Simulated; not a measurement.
# SLu, a composed functional: a self-consistent calculation at fixed positions

Program: an electronic-structure code (development build), plane waves with its own PAW datasets. The cell is a known structure type with other elements put in, then strained and with its atoms displaced. It was generated, and needn't be a real material.

## Input

Lengths are in Å, energies in eV and positions fractional. Keys for the starting density, mixing and convergence are left out.

```yaml
crystal:
  lattice:
    - [0.005394, 2.696062, 2.692135]
    - [2.707078, -0.002602, 2.700131]
    - [2.707484, 2.704465, -0.003009]
  atoms:
    - { symbol: S, position: [0.484856, 0.492945, 0.531317] }
    - { symbol: Lu, position: [0.007682, 0.00804, 0.019401] }
kpoints:
  mp_grid: { grid: [4, 4, 4], shift: [0, 0, 0] }
magnetization:
  spin_polarized: false
scf:
  occupations: { method: fermi_dirac }
hamiltonian:
  pseudopotentials: { kind: paw }
  xc:
    exchange: pbe
    correlation: pbe
    exx: { coeff: 0.221, omega: 0.168 }
basis:
  ecutwfc: 420
```

## Result

The hybrid ran on the mesh above. Its free energy and density were then corrected to a 6×6×6 mesh, by adding the change that a PBE run showed between the two meshes.

- Free energy: -15638.5445 eV per cell, -7819.2723 eV per atom (its zero depends on the PAW datasets)
- Valence electrons: 31
- k-points at the start of the run: 36
- Spin: not polarised

Electrons near each atom are the smooth valence density's integral over a sphere (radii in Å: S 1.32, Lu 1.40). The spheres may overlap, only waves up to 11 Å⁻¹ are summed, and the values aren't ionic charges.

| Atom | Electrons |
|---|---|
| S 1 | 5.58 |
| Lu 2 | 22.97 |

Long-wave Fourier components of the smooth valence density, as the integral over the cell of the density times exp(-iG·r), in electrons:

| h k l | d, Å | Re | Im |
|---|---|---|---|
| 0 0 1 | 3.124 | 14.7 | -1.57 |
| 0 1 0 | 3.123 | 14.7 | -1.02 |
| 1 1 1 | 3.119 | 14.3 | -3.70 |
| 1 0 0 | 3.111 | 14.7 | -1.13 |
| 0 1 1 | 2.705 | 18.0 | -3.09 |
| 1 0 1 | 2.701 | 18.0 | -2.94 |
| 1 1 0 | 2.698 | 18.1 | -1.29 |
| 1 1 2 | 1.913 | 11.9 | -4.18 |
| 0 1 -1 | 1.913 | 12.6 | 1.01 |
| 1 2 1 | 1.912 | 12.2 | -3.20 |
| 1 -1 0 | 1.909 | 12.6 | 0.06 |
| 1 0 -1 | 1.908 | 12.5 | 1.07 |
| 2 1 1 | 1.905 | 12.1 | -3.13 |
| 1 2 2 | 1.631 | 8.94 | -3.74 |

This state isn't known to be the ground state.
